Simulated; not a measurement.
# BeCo, PBE: a self-consistent calculation at fixed positions

Program: an electronic-structure code (development build), plane waves with its own PAW datasets. The cell is strained, with displaced atoms. It was generated, and needn't be a real material.

## Input

Lengths are in Å, energies in eV and positions fractional. Keys for the starting density, mixing and convergence are left out.

```yaml
crystal:
  lattice:
    - [2.718063, 0.04394, -0.012713]
    - [0.04394, 2.686345, -0.025799]
    - [-0.012713, -0.025799, 2.653428]
  atoms:
    - { symbol: Be, position: [0.980331, 0.022366, 0.041495] }
    - { symbol: Co, position: [0.562569, 0.534756, 0.511677] }
kpoints:
  mp_grid: { grid: [7, 7, 7], shift: [0.0, 0.0, 0.5] }
magnetization:
  spin_polarized: false
scf:
  occupations: { method: fermi_dirac }
  lower_state_search: "off"
hamiltonian:
  pseudopotentials: { kind: paw }
  xc: pbe
basis:
  ecutwfc: 420
```

## Result

- Free energy: -5219.2642 eV per cell, -2609.6321 eV per atom (its zero depends on the PAW datasets)
- Energy extrapolated to zero smearing: -5219.2262 eV per cell
- Valence electrons: 19
- k-points at the start of the run: 172
- Spin: not polarised

Electrons near each atom are the smooth valence density's integral over a sphere (radii in Å: Be 1.31, Co 1.39). The spheres may overlap, only waves up to 11 Å⁻¹ are summed, and the values aren't ionic charges.

| Atom | Electrons |
|---|---|
| Be 1 | 2.39 |
| Co 2 | 17.00 |

Long-wave Fourier components of the smooth valence density, as its integral over the cell times exp(-iG·r), in electrons:

| h k l | d, Å | Re | Im |
|---|---|---|---|
| 1 0 0 | 2.717 | -10.6 | 4.68 |
| 0 1 0 | 2.685 | -11.1 | 2.51 |
| 0 0 1 | 2.653 | -11.3 | 0.73 |
| 1 1 0 | 1.941 | 7.63 | -5.32 |
| 1 0 -1 | 1.907 | 8.66 | -2.85 |
| 0 1 -1 | 1.905 | 9.03 | -1.31 |
| 1 0 1 | 1.890 | 8.09 | -4.06 |
| 1 -1 0 | 1.879 | 8.87 | -1.56 |
| 0 1 1 | 1.869 | 8.57 | -2.58 |
| 1 1 -1 | 1.582 | -6.56 | 3.86 |
| 1 1 1 | 1.552 | -5.79 | 4.69 |
| 1 -1 1 | 1.539 | -7.16 | 1.80 |
| 1 -1 -1 | 1.528 | -7.28 | 0.69 |
| 2 0 0 | 1.358 | 4.30 | -4.38 |

This state isn't known to be the ground state.
